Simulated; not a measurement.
# Ag2InNd, a composed functional: a self-consistent calculation at fixed positions

Program: an electronic-structure code (development build), plane waves with its own PAW datasets. The cell is a known structure type with other elements put in, at an estimated volume. It was generated, and needn't be a real material.

## Input

Lengths are in Å, energies in eV and positions fractional. Keys for the starting density, mixing and convergence are left out.

```yaml
crystal:
  lattice:
    - [0.0, 3.550925, 3.550925]
    - [3.550925, 0.0, 3.550925]
    - [3.550925, 3.550925, 0.0]
  atoms:
    - { symbol: Ag, position: [0.25, 0.25, 0.25] }
    - { symbol: Ag, position: [0.75, 0.75, 0.75] }
    - { symbol: In, position: [0.0, 0.0, 0.0] }
    - { symbol: Nd, position: [0.5, 0.5, 0.5] }
kpoints:
  mp_grid: { grid: [3, 3, 3], shift: [0, 0, 0] }
magnetization:
  spin_polarized: false
scf:
  occupations: { method: fermi_dirac }
hamiltonian:
  pseudopotentials: { kind: paw }
  xc: { exchange: pbe, correlation: pbe, exx: { coeff: 0.376 } }
basis:
  ecutwfc: 420
```

## Result

The hybrid ran on the mesh above. Its free energy and density were then corrected to a 5×5×5 mesh, by adding the change that a PBE run showed between the two meshes.

- Free energy: -28122.1880 eV per cell, -7030.5470 eV per atom (its zero depends on the PAW datasets)
- Valence electrons: 65
- Spin: not polarised

Electrons near each atom are the smooth valence density's integral over a sphere (radii in Å: Ag 1.40, In 1.40, Nd 1.40). The spheres may overlap, only waves up to 11 Å⁻¹ are summed, and the values aren't ionic charges.

| Atom | Electrons |
|---|---|
| Ag 1 | 18.13 |
| Ag 2 | 18.13 |
| In 3 | 11.42 |
| Nd 4 | 11.48 |

Long-wave Fourier components of the smooth valence density, as its integral over the cell times exp(-iG·r), in electrons:

| h k l | d, Å | Re | Im |
|---|---|---|---|
| 0 0 1 | 4.100 | 0.59 | 0.00 |
| 0 1 0 | 4.100 | 0.61 | 0.00 |
| 1 0 0 | 4.100 | 0.60 | 0.00 |
| 1 1 1 | 4.100 | 0.56 | 0.00 |
| 0 1 1 | 3.551 | -11.7 | 0.00 |
| 1 0 1 | 3.551 | -11.7 | 0.00 |
| 1 1 0 | 3.551 | -11.7 | 0.00 |
| 0 1 -1 | 2.511 | 33.1 | 0.00 |
| 1 0 -1 | 2.511 | 33.1 | 0.00 |
| 1 1 2 | 2.511 | 33.0 | 0.00 |
| 1 2 1 | 2.511 | 33.1 | 0.00 |
| 1 -1 0 | 2.511 | 33.1 | 0.00 |
| 2 1 1 | 2.511 | 33.1 | 0.00 |
| 0 1 2 | 2.141 | 1.45 | 0.00 |

This state isn't known to be the ground state.
